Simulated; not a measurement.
# Y4Au4Mg2, r2SCAN: a self-consistent calculation at fixed positions

Program: an electronic-structure code (development build), plane waves with its own PAW datasets. The cell is a known structure type with other elements put in, then strained and with its atoms displaced. It was generated, and needn't be a real material.

## Input

Lengths are in Å, energies in eV and positions fractional. Keys for the starting density, mixing and convergence are left out.

```yaml
crystal:
  lattice:
    - [7.910468, -0.039026, -0.089283]
    - [-0.039026, 7.902625, -0.045688]
    - [-0.043795, -0.022411, 3.88312]
  atoms:
    - { symbol: "Y", position: [0.167928, 0.682705, 0.520849] }
    - { symbol: "Y", position: [0.331552, 0.16226, 0.518834] }
    - { symbol: "Y", position: [0.840557, 0.32039, 0.503902] }
    - { symbol: "Y", position: [0.674733, 0.834635, 0.545096] }
    - { symbol: Au, position: [0.386033, 0.874633, 0.000252] }
    - { symbol: Au, position: [0.11458, 0.375357, 0.99152] }
    - { symbol: Au, position: [0.613357, 0.123441, 0.987317] }
    - { symbol: Au, position: [0.879971, 0.607987, 0.962267] }
    - { symbol: Mg, position: [0.011129, 0.997504, 0.993621] }
    - { symbol: Mg, position: [0.502635, 0.503215, 0.011221] }
kpoints:
  mp_grid: { grid: [3, 3, 5], shift: [0.0, 0.0, 0.5] }
magnetization:
  spin_polarized: false
scf:
  occupations: { method: fermi_dirac, width: 0.04 }
  lower_state_search: "off"
hamiltonian:
  pseudopotentials: { kind: paw }
  xc: r2scan
basis:
  ecutwfc: 500
```

## Result

- Free energy: -71953.1164 eV per cell, -7195.3116 eV per atom (its zero depends on the PAW datasets)
- Energy extrapolated to zero smearing: -71953.0910 eV per cell
- Valence electrons: 140
- k-points at the start of the run: 23
- Spin: not polarised

Electrons near each atom are the smooth valence density's integral over a sphere (radii in Å: Y 1.40, Au 1.40, Mg 1.40). The spheres may overlap, only waves up to 11 Å⁻¹ are summed, and the values aren't ionic charges.

| Atom | Electrons |
|---|---|
| Y 1 | 8.78 |
| Y 2 | 8.79 |
| Y 3 | 8.81 |
| Y 4 | 8.79 |
| Au 5 | 18.03 |
| Au 6 | 18.01 |
| Au 7 | 18.02 |
| Au 8 | 18.02 |
| Mg 9 | 8.85 |
| Mg 10 | 8.80 |

Long-wave Fourier components of the smooth valence density, as its integral over the cell times exp(-iG·r), in electrons:

| h k l | d, Å | Re | Im |
|---|---|---|---|
| 1 0 0 | 7.909 | 0.28 | -0.19 |
| 0 1 0 | 7.902 | 0.67 | -0.71 |
| 1 -1 0 | 5.618 | -26.8 | -0.44 |
| 1 1 0 | 5.562 | -25.0 | -3.30 |
| 2 0 0 | 3.954 | 8.72 | -0.62 |
| 0 2 0 | 3.951 | 3.93 | 0.30 |
| 0 0 1 | 3.882 | 45.4 | 8.75 |
| 2 -1 0 | 3.551 | 17.3 | -0.49 |
| 1 -2 0 | 3.549 | -17.1 | 0.08 |
| 2 1 0 | 3.522 | -18.0 | -3.33 |
| 1 2 0 | 3.520 | 18.2 | 3.39 |
| 1 0 -1 | 3.517 | 1.40 | -2.39 |
| 0 1 -1 | 3.501 | 0.49 | -0.23 |
| 0 1 1 | 3.468 | -3.79 | -1.22 |

This state isn't known to be the ground state.
